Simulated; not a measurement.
# Gd2O2I2, LDA +U with spin-orbit coupling: a self-consistent calculation at fixed positions

Program: an electronic-structure code (development build), plane waves with its own PAW datasets. The cell is a known structure type with other elements put in, at an estimated volume. It was generated, and needn't be a real material.

## Input

Lengths are in Å, energies in eV and positions fractional. Keys for the starting density, mixing and convergence are left out.

```yaml
crystal:
  lattice:
    - [4.013563, 0.0, 0.0]
    - [0.0, 4.013563, 0.0]
    - [0.0, 0.0, 9.463559]
  atoms:
    - { symbol: Gd, position: [0.0, 0.5, 0.125], spin: 7, spin_axis: [-0.5489, 0.63875, 0.53918] }
    - { symbol: Gd, position: [0.5, 0.0, 0.875], spin: 7, spin_axis: [-0.19116, -0.56171, 0.80495] }
    - { symbol: O, position: [0.0, 0.0, 0.0] }
    - { symbol: O, position: [0.5, 0.5, 0.0] }
    - { symbol: I, position: [0.0, 0.5, 0.68] }
    - { symbol: I, position: [0.5, 0.0, 0.32] }
kpoints:
  mp_grid: { grid: [5, 5, 2], shift: [0.5, 0.5, 0.5] }
magnetization:
  noncollinear: true
  spin_orbit: true
scf:
  occupations: { method: fermi_dirac }
hamiltonian:
  pseudopotentials: { kind: paw_fr }
  xc: lda
  hubbard:
    sites: [{ species: Gd, l: f, u_eff: 3.87 }]
    projectors: all-electron-ortho-atomic
basis:
  ecutwfc: 420
```

## Result

- Free energy: -34112.2356 eV per cell, -5685.3726 eV per atom (its zero depends on the PAW datasets)
- Energy extrapolated to zero smearing: -34112.2356 eV per cell
- Valence electrons: 82
- k-points at the start of the run: 50
- Spin: spinor wavefunctions
- Total spin moment of the cell: about (-0.5, 0.1, 0.7) μB

Electrons near each atom are the smooth valence density's integral over a sphere (radii in Å: Gd 1.40, O 0.95, I 1.40). The spheres may overlap, only waves up to 11 Å⁻¹ are summed, and the values aren't ionic charges. The spin moments are the program's own, under a smooth weight round each atom that overlaps its neighbours', so an atom can show some of a neighbour's spin and they needn't add up to the total.

| Atom | Electrons | Spin moment (x, y, z), μB |
|---|---|---|
| Gd 1 | 15.70 | -1.97, 6.19, -1.37 |
| Gd 2 | 15.70 | 1.49, -6.14, 2.03 |
| O 3 | 5.67 | -0.01, 0.00, 0.01 |
| O 4 | 5.67 | -0.01, 0.00, 0.01 |
| I 5 | 15.13 | 0.00, 0.01, 0.00 |
| I 6 | 15.13 | 0.00, -0.01, 0.00 |

Eigenvalues of the Hubbard occupation matrices (spin and orbital together):

- Gd 1 4f: 0.01 0.01 0.01 0.01 0.01 0.01 0.02 1.00 1.00 1.00 1.00 1.00 1.00 1.00
- Gd 2 4f: 0.01 0.01 0.01 0.01 0.01 0.01 0.02 1.00 1.00 1.00 1.00 1.00 1.00 1.00

Long-wave Fourier components of the smooth valence density, as its integral over the cell times exp(-iG·r), in electrons:

| h k l | d, Å | Re | Im |
|---|---|---|---|
| 0 0 1 | 9.464 | 21.7 | 0.00 |
| 0 0 2 | 4.732 | -6.21 | 0.00 |
| 0 1 1 | 3.695 | 0.00 | -4.44 |
| 0 1 -1 | 3.695 | 0.00 | 4.44 |
| 1 0 1 | 3.695 | 0.00 | 4.44 |
| 1 0 -1 | 3.695 | 0.00 | -4.44 |
| 0 0 3 | 3.155 | 14.4 | 0.00 |
| 0 1 2 | 3.061 | 0.00 | 37.0 |
| 0 1 -2 | 3.061 | 0.00 | -37.0 |
| 1 0 2 | 3.061 | 0.00 | -37.0 |
| 1 0 -2 | 3.061 | 0.00 | 37.0 |
| 1 1 0 | 2.838 | -30.2 | 0.00 |
| 1 -1 0 | 2.838 | -30.2 | 0.00 |
| 1 1 1 | 2.718 | 2.85 | 0.00 |

This state isn't known to be the ground state.
